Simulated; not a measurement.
# Se2CrCu, r2SCAN: a self-consistent calculation at fixed positions

Program: an electronic-structure code (development build), plane waves with its own PAW datasets. The cell matches entry 1537382 of the Crystallography Open Database, at 1.042 times its volume per atom.

## Input

Lengths are in Å, energies in eV and positions fractional. Keys for the starting density, mixing and convergence are left out.

```yaml
crystal:
  lattice:
    - [3.72029, 0.0, 0.0]
    - [-1.860145, 3.221869, 0.0]
    - [-1.860145, 1.073956, 6.55707]
  atoms:
    - { symbol: Se, position: [0.0, 0.0, 0.0] }
    - { symbol: Se, position: [0.13, 0.87, 0.39] }
    - { symbol: Cr, position: [0.74, 0.26, 0.22] }
    - { symbol: Cu, position: [0.26, 0.74, 0.78] }
kpoints:
  mp_grid: { grid: [6, 6, 3], shift: [0.0, 0.0, 0.0] }
magnetization:
  spin_polarized: false
scf:
  occupations: { method: fermi_dirac }
  lower_state_search: "off"
hamiltonian:
  pseudopotentials: { kind: paw }
  xc: r2scan
basis:
  ecutwfc: 500
```

## Result

- Free energy: -20969.2556 eV per cell, -5242.3139 eV per atom (its zero depends on the PAW datasets)
- Energy extrapolated to zero smearing: -20969.2021 eV per cell
- Valence electrons: 65
- k-points at the start of the run: 34
- Spin: not polarised

Electrons near each atom are the smooth valence density's integral over a sphere (radii in Å: Se 1.40, Cr 1.40, Cu 1.40). The spheres may overlap, only waves up to 11 Å⁻¹ are summed, and the values aren't ionic charges.

| Atom | Electrons |
|---|---|
| Se 1 | 15.24 |
| Se 2 | 15.23 |
| Cr 3 | 13.46 |
| Cu 4 | 18.26 |

Long-wave Fourier components of the smooth valence density, as its integral over the cell times exp(-iG·r), in electrons:

| h k l | d, Å | Re | Im |
|---|---|---|---|
| 0 0 1 | 6.557 | 8.99 | -4.21 |
| 0 0 2 | 3.279 | -9.60 | 13.2 |
| 0 1 0 | 3.179 | 17.5 | 13.4 |
| 1 -1 -1 | 3.179 | 17.5 | 13.4 |
| 1 0 0 | 3.179 | 17.5 | -13.4 |
| 0 1 1 | 3.062 | -13.7 | -10.3 |
| 1 0 -1 | 3.062 | -13.7 | 10.3 |
| 1 -1 0 | 3.062 | -13.7 | -10.3 |
| 0 1 -1 | 2.695 | 21.9 | 0.03 |
| 1 0 1 | 2.695 | 21.9 | -0.03 |
| 1 -1 -2 | 2.695 | 21.9 | 0.03 |
| 0 1 2 | 2.493 | -2.70 | 2.78 |
| 1 0 -2 | 2.493 | -2.70 | -2.78 |
| 1 -1 1 | 2.493 | -2.70 | 2.79 |

This state isn't known to be the ground state.
